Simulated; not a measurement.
# I2S2Cs2, PBE: a self-consistent calculation at fixed positions

Program: an electronic-structure code (development build), plane waves with its own PAW datasets. The cell is a known structure type with other elements put in, at an estimated volume. It was generated, and needn't be a real material.

## Input

Lengths are in Å, energies in eV and positions fractional. Keys for the starting density, mixing and convergence are left out.

```yaml
crystal:
  lattice:
    - [4.910837, 0.0, 0.0]
    - [0.0, 4.910837, 0.0]
    - [0.0, 0.0, 8.053372]
  atoms:
    - { symbol: I, position: [0.0, 0.0, 0.0] }
    - { symbol: I, position: [0.5, 0.5, 0.0] }
    - { symbol: S, position: [0.0, 0.5, 0.1798] }
    - { symbol: S, position: [0.5, 0.0, 0.8202] }
    - { symbol: Cs, position: [0.0, 0.5, 0.6576] }
    - { symbol: Cs, position: [0.5, 0.0, 0.3424] }
kpoints:
  mp_grid: { grid: [4, 4, 3], shift: [0.5, 0.5, 0.0] }
magnetization:
  spin_polarized: false
scf:
  occupations: { method: cold, width: 0.111 }
  lower_state_search: "off"
hamiltonian:
  pseudopotentials: { kind: paw }
  xc: pbe
basis:
  ecutwfc: 420
```

## Result

- Free energy: -28170.2601 eV per cell, -4695.0433 eV per atom (its zero depends on the PAW datasets)
- Energy extrapolated to zero smearing: -28170.2622 eV per cell
- Valence electrons: 64
- k-points at the start of the run: 6
- Spin: not polarised

Electrons near each atom are the smooth valence density's integral over a sphere (radii in Å: I 1.40, S 1.32, Cs 1.40). The spheres may overlap, only waves up to 11 Å⁻¹ are summed, and the values aren't ionic charges.

| Atom | Electrons |
|---|---|
| I 1 | 15.05 |
| I 2 | 15.05 |
| S 3 | 5.17 |
| S 4 | 5.17 |
| Cs 5 | 6.69 |
| Cs 6 | 6.69 |

Long-wave Fourier components of the smooth valence density, as its integral over the cell times exp(-iG·r), in electrons:

| h k l | d, Å | Re | Im |
|---|---|---|---|
| 0 0 1 | 8.053 | 27.8 | 0.00 |
| 0 1 1 | 4.193 | 0.00 | -0.93 |
| 0 1 -1 | 4.193 | 0.00 | 0.93 |
| 1 0 1 | 4.193 | 0.00 | 0.93 |
| 1 0 -1 | 4.193 | 0.00 | -0.93 |
| 0 0 2 | 4.027 | 16.0 | 0.00 |
| 1 1 0 | 3.473 | 8.20 | 0.00 |
| 1 -1 0 | 3.473 | 8.20 | 0.00 |
| 1 1 1 | 3.189 | 22.5 | 0.00 |
| 1 1 -1 | 3.189 | 22.5 | 0.00 |
| 1 -1 1 | 3.189 | 22.5 | 0.00 |
| 1 -1 -1 | 3.189 | 22.5 | 0.00 |
| 0 1 2 | 3.114 | 0.00 | 10.0 |
| 0 1 -2 | 3.114 | 0.00 | -10.0 |

This state isn't known to be the ground state.
